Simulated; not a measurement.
# CoIn3, PBE: a self-consistent calculation at fixed positions

Program: an electronic-structure code (development build), plane waves with its own PAW datasets. The cell is a known structure type with other elements put in, then strained and with its atoms displaced. It was generated, and needn't be a real material.

## Input

Lengths are in Å, energies in eV and positions fractional. Keys for the starting density, mixing and convergence are left out.

```yaml
crystal:
  lattice:
    - [4.387385, 0.027982, 0.081708]
    - [0.027982, 4.288829, -0.075392]
    - [0.081708, -0.075392, 4.344285]
  atoms:
    - { symbol: Co, position: [0.980511, 0.020137, 0.009168] }
    - { symbol: In, position: [0.00196, 0.491742, 0.474121] }
    - { symbol: In, position: [0.501773, 0.98299, 0.517959] }
    - { symbol: In, position: [0.515541, 0.481011, 0.003267] }
kpoints:
  mp_grid: { grid: [4, 4, 4], shift: [0.0, 0.5, 0.0] }
magnetization:
  spin_polarized: false
scf:
  occupations: { method: fermi_dirac }
  lower_state_search: "off"
hamiltonian:
  pseudopotentials: { kind: paw }
  xc: pbe
basis:
  ecutwfc: 420
```

## Result

- Free energy: -21918.1165 eV per cell, -5479.5291 eV per atom (its zero depends on the PAW datasets)
- Energy extrapolated to zero smearing: -21918.0533 eV per cell
- Valence electrons: 56
- k-points at the start of the run: 32
- Spin: not polarised

Electrons near each atom are the smooth valence density's integral over a sphere (radii in Å: Co 1.39, In 1.40). The spheres may overlap, only waves up to 11 Å⁻¹ are summed, and the values aren't ionic charges.

| Atom | Electrons |
|---|---|
| Co 1 | 16.25 |
| In 2 | 11.51 |
| In 3 | 11.50 |
| In 4 | 11.51 |

Long-wave Fourier components of the smooth valence density, as its integral over the cell times exp(-iG·r), in electrons:

| h k l | d, Å | Re | Im |
|---|---|---|---|
| 1 0 0 | 4.385 | 4.81 | 2.75 |
| 0 0 1 | 4.340 | 5.05 | -1.53 |
| 0 1 0 | 4.287 | 4.81 | -2.48 |
| 1 0 1 | 3.144 | 5.11 | -0.38 |
| 0 1 -1 | 3.105 | 5.24 | -4.54 |
| 1 1 0 | 3.087 | 5.10 | -0.94 |
| 1 -1 0 | 3.044 | 4.54 | 2.92 |
| 1 0 -1 | 3.028 | 4.95 | 4.98 |
| 0 1 1 | 2.997 | 4.70 | -1.44 |
| 1 -1 1 | 2.554 | 30.2 | -0.15 |
| 1 1 1 | 2.517 | 30.2 | 0.46 |
| 1 1 -1 | 2.514 | 30.1 | 1.42 |
| 1 -1 -1 | 2.434 | 28.5 | 0.80 |
| 2 0 0 | 2.192 | 26.0 | 1.23 |

This state isn't known to be the ground state.
